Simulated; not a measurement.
# Cs2TiRbN6, r2SCAN: a self-consistent calculation at fixed positions

Program: an electronic-structure code (development build), plane waves with its own PAW datasets. The cell is a known structure type with other elements put in, at an estimated volume. It was generated, and needn't be a real material.

## Input

Lengths are in Å, energies in eV and positions fractional. Keys for the starting density, mixing and convergence are left out.

```yaml
crystal:
  lattice:
    - [0.0, 4.580671, 4.580671]
    - [4.580671, 0.0, 4.580671]
    - [4.580671, 4.580671, 0.0]
  atoms:
    - { symbol: Cs, position: [0.25, 0.25, 0.25] }
    - { symbol: Cs, position: [0.75, 0.75, 0.75] }
    - { symbol: Ti, position: [0.0, 0.0, 0.0] }
    - { symbol: Rb, position: [0.5, 0.5, 0.5] }
    - { symbol: "N", position: [0.784, 0.216, 0.216] }
    - { symbol: "N", position: [0.216, 0.784, 0.216] }
    - { symbol: "N", position: [0.216, 0.784, 0.784] }
    - { symbol: "N", position: [0.784, 0.216, 0.784] }
    - { symbol: "N", position: [0.216, 0.216, 0.784] }
    - { symbol: "N", position: [0.784, 0.784, 0.216] }
kpoints:
  mp_grid: { grid: [4, 4, 4], shift: [0.0, 0.0, 0.0] }
magnetization:
  spin_polarized: false
scf:
  occupations: { method: fermi_dirac }
  lower_state_search: "off"
hamiltonian:
  pseudopotentials: { kind: paw }
  xc: r2scan
basis:
  ecutwfc: 500
```

## Result

- Free energy: -19448.7271 eV per cell, -1944.8727 eV per atom (its zero depends on the PAW datasets)
- Energy extrapolated to zero smearing: -19448.5746 eV per cell
- Valence electrons: 69
- k-points at the start of the run: 8
- Spin: not polarised

Electrons near each atom are the smooth valence density's integral over a sphere (radii in Å: Cs 1.40, Ti 1.40, Rb 1.40, N 1.02). The spheres may overlap, only waves up to 11 Å⁻¹ are summed, and the values aren't ionic charges.

| Atom | Electrons |
|---|---|
| Cs 1 | 6.70 |
| Cs 2 | 6.70 |
| Ti 3 | 12.12 |
| Rb 4 | 7.61 |
| N 5 | 4.42 |
| N 6 | 4.42 |
| N 7 | 4.42 |
| N 8 | 4.42 |
| N 9 | 4.42 |
| N 10 | 4.42 |

Long-wave Fourier components of the smooth valence density, as its integral over the cell times exp(-iG·r), in electrons:

| h k l | d, Å | Re | Im |
|---|---|---|---|
| 0 0 1 | 5.289 | 8.76 | 0.00 |
| 0 1 0 | 5.289 | 8.76 | 0.00 |
| 1 0 0 | 5.289 | 8.76 | 0.00 |
| 1 1 1 | 5.289 | 8.76 | 0.00 |
| 0 1 1 | 4.581 | 14.0 | 0.00 |
| 1 0 1 | 4.581 | 14.0 | 0.00 |
| 1 1 0 | 4.581 | 14.0 | 0.00 |
| 0 1 -1 | 3.239 | 13.4 | 0.00 |
| 1 0 -1 | 3.239 | 13.4 | 0.00 |
| 1 1 2 | 3.239 | 13.4 | 0.00 |
| 1 2 1 | 3.239 | 13.4 | 0.00 |
| 1 -1 0 | 3.239 | 13.4 | 0.00 |
| 2 1 1 | 3.239 | 13.4 | 0.00 |
| 0 1 2 | 2.762 | 1.92 | 0.00 |

This state isn't known to be the ground state.
